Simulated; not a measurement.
# Zn4P2, r2SCAN: a self-consistent calculation at fixed positions

Program: an electronic-structure code (development build), plane waves with its own PAW datasets. The cell is a known structure type with other elements put in, then strained and with its atoms displaced. It was generated, and needn't be a real material.

## Input

Lengths are in Å, energies in eV and positions fractional. Keys for the starting density, mixing and convergence are left out.

```yaml
crystal:
  lattice:
    - [-2.026335, 3.384033, 3.513755]
    - [4.059636, 0.006944, -0.00262]
    - [2.037642, 3.34923, -3.47273]
  atoms:
    - { symbol: Zn, position: [0.209996, 0.124624, 0.908666] }
    - { symbol: Zn, position: [0.614798, 0.1509, 0.286418] }
    - { symbol: Zn, position: [0.772266, 0.84781, 0.07711] }
    - { symbol: Zn, position: [0.378064, 0.826305, 0.728568] }
    - { symbol: P, position: [0.821208, 0.558914, 0.703197] }
    - { symbol: P, position: [0.173821, 0.450962, 0.298192] }
kpoints:
  mp_grid: { grid: [4, 5, 4], shift: [0.0, 0.0, 0.0] }
magnetization:
  spin_polarized: false
scf:
  occupations: { method: cold, width: 0.0795 }
  lower_state_search: "off"
hamiltonian:
  pseudopotentials: { kind: paw }
  xc: r2scan
total_charge: 1
basis:
  ecutwfc: 500
```

## Result

- Free energy: -14827.5868 eV per cell, -2471.2645 eV per atom (its zero depends on the PAW datasets)
- Energy extrapolated to zero smearing: -14827.5869 eV per cell
- Valence electrons: 57
- k-points at the start of the run: 42
- Spin: not polarised

Electrons near each atom are the smooth valence density's integral over a sphere (radii in Å: Zn 1.40, P 1.39). The spheres may overlap, only waves up to 11 Å⁻¹ are summed, and the values aren't ionic charges.

| Atom | Electrons |
|---|---|
| Zn 1 | 11.32 |
| Zn 2 | 11.20 |
| Zn 3 | 11.31 |
| Zn 4 | 11.27 |
| P 5 | 4.00 |
| P 6 | 4.00 |

Long-wave Fourier components of the smooth valence density, as its integral over the cell times exp(-iG·r), in electrons:

| h k l | d, Å | Re | Im |
|---|---|---|---|
| 1 0 0 | 4.877 | -8.11 | -0.07 |
| 0 0 1 | 4.818 | 12.0 | 0.97 |
| 1 -1 -1 | 3.512 | 13.1 | -0.93 |
| 0 1 0 | 3.508 | 16.9 | 1.84 |
| 1 0 -1 | 3.492 | -12.3 | -0.66 |
| 0 1 1 | 3.482 | -0.13 | 1.84 |
| 1 -1 0 | 3.471 | -2.12 | 0.34 |
| 1 0 1 | 3.366 | 21.8 | 0.79 |
| 1 1 0 | 2.472 | -7.70 | -1.04 |
| 2 -1 -1 | 2.471 | -8.28 | 0.22 |
| 1 -1 -2 | 2.459 | 13.2 | 0.60 |
| 0 1 -1 | 2.453 | 14.6 | 1.39 |
| 1 1 1 | 2.440 | 13.3 | 0.21 |
| 2 0 0 | 2.438 | -13.5 | -1.51 |

This state isn't known to be the ground state.
